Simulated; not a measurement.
# Co2ScSn, r2SCAN: a self-consistent calculation at fixed positions

Program: an electronic-structure code (development build), plane waves with its own PAW datasets. The cell matches entry 1524743 of the Crystallography Open Database, at 1.019 times its volume per atom.

## Input

Lengths are in Å, energies in eV and positions fractional. Keys for the starting density, mixing and convergence are left out.

```yaml
crystal:
  lattice:
    - [0.0, 3.113434, 3.113434]
    - [3.113434, 0.0, 3.113434]
    - [3.113434, 3.113434, 0.0]
  atoms:
    - { symbol: Co, position: [0.25, 0.25, 0.25] }
    - { symbol: Co, position: [0.75, 0.75, 0.75] }
    - { symbol: Sc, position: [0.5, 0.5, 0.5] }
    - { symbol: Sn, position: [0.0, 0.0, 0.0] }
kpoints:
  mp_grid: { grid: [5, 5, 5], shift: [0.0, 0.0, 0.0] }
magnetization:
  spin_polarized: false
scf:
  occupations: { method: methfessel_paxton, width: 0.2171 }
  lower_state_search: "off"
hamiltonian:
  pseudopotentials: { kind: paw }
  xc: r2scan
basis:
  ecutwfc: 500
```

## Result

- Free energy: -18443.2382 eV per cell, -4610.8095 eV per atom (its zero depends on the PAW datasets)
- Energy extrapolated to zero smearing: -18443.2299 eV per cell
- Valence electrons: 59
- k-points at the start of the run: 10
- Spin: not polarised

Electrons near each atom are the smooth valence density's integral over a sphere (radii in Å: Co 1.39, Sc 1.40, Sn 1.40). The spheres may overlap, only waves up to 11 Å⁻¹ are summed, and the values aren't ionic charges.

| Atom | Electrons |
|---|---|
| Co 1 | 16.76 |
| Co 2 | 16.76 |
| Sc 3 | 9.68 |
| Sn 4 | 12.40 |

Long-wave Fourier components of the smooth valence density, as its integral over the cell times exp(-iG·r), in electrons:

| h k l | d, Å | Re | Im |
|---|---|---|---|
| 0 1 0 | 3.595 | 2.10 | 0.00 |
| 1 0 0 | 3.595 | 2.10 | 0.00 |
| 0 0 1 | 3.595 | 2.10 | 0.00 |
| 1 1 1 | 3.595 | 2.10 | 0.00 |
| 0 1 1 | 3.113 | -10.8 | 0.00 |
| 1 0 1 | 3.113 | -10.8 | 0.00 |
| 1 1 0 | 3.113 | -10.8 | 0.00 |
| 1 -1 0 | 2.201 | 31.2 | 0.00 |
| 0 1 -1 | 2.201 | 31.2 | 0.00 |
| 1 0 -1 | 2.201 | 31.2 | 0.00 |
| 1 2 1 | 2.201 | 31.2 | 0.00 |
| 2 1 1 | 2.201 | 31.2 | 0.00 |
| 1 1 2 | 2.201 | 31.2 | 0.00 |
| 1 -1 1 | 1.877 | 1.08 | 0.00 |

This state isn't known to be the ground state.
